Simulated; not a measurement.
# K4P2S8Pt2, PBE: a self-consistent calculation at fixed positions

Program: an electronic-structure code (development build), plane waves with its own PAW datasets. The cell is a known structure type with other elements put in, at an estimated volume. It was generated, and needn't be a real material.

## Input

Lengths are in Å, energies in eV and positions fractional. Keys for the starting density, mixing and convergence are left out.

```yaml
crystal:
  lattice:
    - [6.435388, 0.0, 0.0]
    - [0.0, 6.663207, 0.0]
    - [-0.438561, 0.0, 9.334235]
  atoms:
    - { symbol: K, position: [0.457, 0.25, 0.8346] }
    - { symbol: K, position: [0.543, 0.75, 0.1654] }
    - { symbol: P, position: [0.2669, 0.25, 0.2804] }
    - { symbol: P, position: [0.7331, 0.75, 0.7196] }
    - { symbol: S, position: [0.307, 0.25, 0.4939] }
    - { symbol: S, position: [0.693, 0.75, 0.5061] }
    - { symbol: S, position: [0.9061, 0.0054, 0.7622] }
    - { symbol: S, position: [0.0939, 0.5054, 0.2378] }
    - { symbol: S, position: [0.0939, 0.9946, 0.2378] }
    - { symbol: S, position: [0.9061, 0.4946, 0.7622] }
    - { symbol: Pt, position: [0.0, 0.5, 0.0] }
    - { symbol: Pt, position: [0.0, 0.0, 0.0] }
    - { symbol: K, position: [0.7959, 0.25, 0.4641] }
    - { symbol: K, position: [0.2041, 0.75, 0.5359] }
    - { symbol: S, position: [0.528, 0.25, 0.1738] }
    - { symbol: S, position: [0.472, 0.75, 0.8262] }
kpoints:
  mp_grid: { grid: [3, 3, 2], shift: [0.5, 0.0, 0.0] }
magnetization:
  spin_polarized: false
scf:
  occupations: { method: cold, width: 0.0526 }
  lower_state_search: "off"
hamiltonian:
  pseudopotentials: { kind: paw }
  xc: pbe
basis:
  ecutwfc: 420
```

## Result

- Free energy: -39935.6467 eV per cell, -2495.9779 eV per atom (its zero depends on the PAW datasets)
- Energy extrapolated to zero smearing: -39935.6438 eV per cell
- Valence electrons: 130
- k-points at the start of the run: 8
- Spin: not polarised

Electrons near each atom are the smooth valence density's integral over a sphere (radii in Å: K 1.40, P 1.39, S 1.32, Pt 1.40). The spheres may overlap, only waves up to 11 Å⁻¹ are summed, and the values aren't ionic charges.

| Atom | Electrons |
|---|---|
| K 1 | 7.81 |
| K 2 | 7.81 |
| P 3 | 5.74 |
| P 4 | 5.74 |
| S 5 | 5.51 |
| S 6 | 5.51 |
| S 7 | 5.56 |
| S 8 | 5.56 |
| S 9 | 5.56 |
| S 10 | 5.56 |
| Pt 11 | 16.94 |
| Pt 12 | 16.94 |
| K 13 | 7.85 |
| K 14 | 7.85 |
| S 15 | 5.48 |
| S 16 | 5.48 |

Long-wave Fourier components of the smooth valence density, as its integral over the cell times exp(-iG·r), in electrons:

| h k l | d, Å | Re | Im |
|---|---|---|---|
| 0 0 1 | 9.334 | 20.3 | 0.00 |
| 1 0 0 | 6.428 | 23.9 | 0.00 |
| 0 1 1 | 5.423 | -6.01 | 0.00 |
| 0 1 -1 | 5.423 | 6.01 | 0.00 |
| 1 0 -1 | 5.414 | 29.5 | 0.00 |
| 1 0 1 | 5.182 | 10.2 | 0.00 |
| 0 0 2 | 4.667 | 15.8 | 0.00 |
| 1 1 0 | 4.626 | -3.01 | 0.00 |
| 1 -1 0 | 4.626 | 3.01 | 0.00 |
| 1 1 -1 | 4.202 | -1.24 | 0.00 |
| 1 -1 -1 | 4.202 | 1.24 | 0.00 |
| 1 1 1 | 4.090 | -7.79 | 0.00 |
| 1 -1 1 | 4.090 | 7.79 | 0.00 |
| 1 0 -2 | 3.864 | 25.3 | 0.00 |

This state isn't known to be the ground state.
